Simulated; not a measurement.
# CsPEu2, PBE: a self-consistent calculation at fixed positions

Program: an electronic-structure code (development build), plane waves with its own PAW datasets. The cell is a known structure type with other elements put in, then strained and with its atoms displaced. It was generated, and needn't be a real material.

## Input

Lengths are in Å, energies in eV and positions fractional. Keys for the starting density, mixing and convergence are left out.

```yaml
crystal:
  lattice:
    - [2.299199, 3.848098, -0.021358]
    - [-2.168213, 3.772473, -0.097826]
    - [0.08895, -2.659525, 7.696236]
  atoms:
    - { symbol: Cs, position: [0.014155, 0.053798, 0.01486] }
    - { symbol: P, position: [0.54025, 0.420416, 0.503414] }
    - { symbol: Eu, position: [0.160726, 0.326272, 0.667296] }
    - { symbol: Eu, position: [0.80229, 0.79232, 0.334261] }
kpoints:
  mp_grid: { grid: [5, 5, 3], shift: [0.5, 0.0, 0.5] }
magnetization:
  spin_polarized: false
scf:
  occupations: { method: fermi_dirac }
  lower_state_search: "off"
hamiltonian:
  pseudopotentials: { kind: paw }
  xc: pbe
basis:
  ecutwfc: 420
```

## Result

- Free energy: -23946.6769 eV per cell, -5986.6692 eV per atom (its zero depends on the PAW datasets)
- Energy extrapolated to zero smearing: -23945.8444 eV per cell
- Valence electrons: 48
- k-points at the start of the run: 38
- Spin: not polarised

Electrons near each atom are the smooth valence density's integral over a sphere (radii in Å: Cs 1.40, P 1.39, Eu 1.40). The spheres may overlap, only waves up to 11 Å⁻¹ are summed, and the values aren't ionic charges.

| Atom | Electrons |
|---|---|
| Cs 1 | 6.72 |
| P 2 | 4.71 |
| Eu 3 | 14.89 |
| Eu 4 | 14.92 |

Long-wave Fourier components of the smooth valence density, as its integral over the cell times exp(-iG·r), in electrons:

| h k l | d, Å | Re | Im |
|---|---|---|---|
| 0 0 1 | 7.650 | -12.4 | -0.53 |
| 1 0 0 | 3.864 | 11.6 | 1.55 |
| 0 0 2 | 3.825 | -4.35 | -0.84 |
| 1 1 -1 | 3.776 | 5.49 | -3.26 |
| 0 1 0 | 3.715 | -0.69 | -1.88 |
| 1 0 -1 | 3.685 | -15.7 | -3.34 |
| 0 1 -1 | 3.652 | -10.7 | 6.91 |
| 1 1 0 | 3.579 | -14.1 | 4.29 |
| 1 0 1 | 3.253 | 16.9 | 0.05 |
| 1 1 -2 | 3.220 | 20.2 | -3.91 |
| 0 1 1 | 3.099 | 21.3 | -6.98 |
| 0 1 -2 | 2.992 | 17.8 | -7.71 |
| 1 0 -2 | 2.956 | 11.9 | 2.05 |
| 1 1 1 | 2.885 | 14.4 | -5.40 |

This state isn't known to be the ground state.
